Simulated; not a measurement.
# Si2Al2Na2, r2SCAN: a self-consistent calculation at fixed positions

Program: an electronic-structure code (development build), plane waves with its own PAW datasets. The cell is a crystal's, with a point defect. It was generated, and needn't be a real material.

## Input

Lengths are in Å, energies in eV and positions fractional. Keys for the starting density, mixing and convergence are left out.

```yaml
crystal:
  lattice:
    - [4.225279, 0.14411, -0.142611]
    - [0.14411, 4.040346, -0.066682]
    - [-0.254493, -0.118996, 7.674419]
  atoms:
    - { symbol: Si, position: [0.814113, 0.317235, 0.014211] }
    - { symbol: Al, position: [0.277186, 0.690007, 0.036312] }
    - { symbol: Si, position: [0.227024, 0.276199, 0.231514] }
    - { symbol: Al, position: [0.73006, 0.701143, 0.745496] }
    - { symbol: Na, position: [0.214799, 0.254082, 0.613462] }
    - { symbol: Na, position: [0.778227, 0.756523, 0.332584] }
kpoints:
  mp_grid: { grid: [4, 5, 3], shift: [0.5, 0.0, 0.0] }
magnetization:
  spin_polarized: false
scf:
  occupations: { method: fermi_dirac, width: 0.121 }
  lower_state_search: "off"
hamiltonian:
  pseudopotentials: { kind: paw }
  xc: r2scan
basis:
  ecutwfc: 500
```

## Result

- Free energy: -5334.5192 eV per cell, -889.0865 eV per atom (its zero depends on the PAW datasets)
- Energy extrapolated to zero smearing: -5334.4854 eV per cell
- Valence electrons: 32
- k-points at the start of the run: 30
- Spin: not polarised

Electrons near each atom are the smooth valence density's integral over a sphere (radii in Å: Si 1.40, Al 1.40, Na 1.40). The spheres may overlap, only waves up to 11 Å⁻¹ are summed, and the values aren't ionic charges.

| Atom | Electrons |
|---|---|
| Si 1 | 3.29 |
| Al 2 | 2.14 |
| Si 3 | 3.41 |
| Al 4 | 1.84 |
| Na 5 | 8.30 |
| Na 6 | 8.34 |

Long-wave Fourier components of the smooth valence density, as the integral over the cell of the density times exp(-iG·r), in electrons:

| h k l | d, Å | Re | Im |
|---|---|---|---|
| 0 0 1 | 7.659 | -4.60 | -3.61 |
| 1 0 0 | 4.211 | 3.72 | -0.13 |
| 0 1 0 | 4.032 | -1.92 | -1.57 |
| 0 0 2 | 3.829 | -2.84 | -2.19 |
| 1 0 -1 | 3.796 | -9.06 | 2.70 |
| 0 1 -1 | 3.611 | -9.37 | 1.20 |
| 1 0 1 | 3.592 | 6.68 | 1.73 |
| 0 1 1 | 3.526 | 7.36 | 0.76 |
| 1 1 0 | 3.017 | -13.4 | -0.80 |
| 1 0 -2 | 2.930 | 12.0 | -2.63 |
| 1 1 -1 | 2.874 | 6.70 | -2.10 |
| 1 -1 0 | 2.818 | 12.7 | 1.16 |
| 0 1 -2 | 2.817 | 11.7 | -4.73 |
| 1 0 2 | 2.745 | -12.0 | -3.53 |

This state isn't known to be the ground state.
